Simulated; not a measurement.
# Ru2TbSi2, PBE: a self-consistent calculation at fixed positions

Program: an electronic-structure code (development build), plane waves with its own PAW datasets. The cell is strained, with displaced atoms. It was generated, and needn't be a real material.

## Input

Lengths are in Å, energies in eV and positions fractional. Keys for the starting density, mixing and convergence are left out.

```yaml
crystal:
  lattice:
    - [-0.003433, 4.218802, 0.00098]
    - [4.208949, -0.003433, -0.00402]
    - [2.107394, 2.106555, -4.858484]
  atoms:
    - { symbol: Ru, position: [0.745587, 0.379087, 0.494414] }
    - { symbol: Ru, position: [0.156599, 0.785322, 0.559585] }
    - { symbol: Tb, position: [0.966838, 0.089089, 0.074744] }
    - { symbol: Si, position: [0.419455, 0.417207, 0.259158] }
    - { symbol: Si, position: [0.656902, 0.641436, 0.732972] }
kpoints:
  mp_grid: { grid: [5, 5, 4], shift: [0.5, 0.5, 0.5] }
magnetization:
  spin_polarized: true
scf:
  occupations: { method: fermi_dirac }
hamiltonian:
  pseudopotentials: { kind: paw }
  xc: pbe
basis:
  ecutwfc: 420
```

## Result

- Free energy: -22973.0349 eV per cell, -4594.6070 eV per atom (its zero depends on the PAW datasets)
- Energy extrapolated to zero smearing: -22972.9162 eV per cell
- Valence electrons: 59
- k-points at the start of the run: 50
- Spin: collinear
- Total spin moment of the cell: about 6.0 μB

Electrons near each atom are the smooth valence density's integral over a sphere (radii in Å: Ru 1.40, Tb 1.40, Si 1.40). The spheres may overlap, only waves up to 11 Å⁻¹ are summed, and the values aren't ionic charges. The spin moments are the program's own, from other spheres that don't overlap.

| Atom | Electrons | Spin moment, μB |
|---|---|---|
| Ru 1 | 15.71 | 0.01 |
| Ru 2 | 15.59 | 0.02 |
| Tb 3 | 16.79 | 5.85 |
| Si 4 | 3.79 | -0.01 |
| Si 5 | 5.22 | 0.00 |

Long-wave Fourier components of the smooth valence density, as its integral over the cell times exp(-iG·r), in electrons:

| h k l | d, Å | Re | Im |
|---|---|---|---|
| 0 0 1 | 4.857 | -12.2 | -2.55 |
| 1 0 0 | 3.870 | 16.9 | 5.52 |
| 1 0 1 | 3.869 | 9.18 | -3.29 |
| 0 1 1 | 3.865 | 6.48 | -12.7 |
| 0 1 0 | 3.859 | 2.73 | -3.32 |
| 1 -1 0 | 2.982 | -2.65 | -6.53 |
| 1 1 1 | 2.977 | -6.97 | -2.59 |
| 1 0 -1 | 2.569 | 1.94 | 2.43 |
| 0 1 2 | 2.569 | 3.00 | -11.5 |
| 1 0 2 | 2.568 | 6.42 | -6.90 |
| 0 1 -1 | 2.564 | 18.3 | -3.80 |
| 1 -1 -1 | 2.543 | 11.7 | 22.9 |
| 1 1 2 | 2.539 | 16.1 | -17.7 |
| 1 -1 1 | 2.539 | 21.9 | 12.7 |

This state isn't known to be the ground state. An open f shell has many self-consistent states, and a run often ends in a higher one.
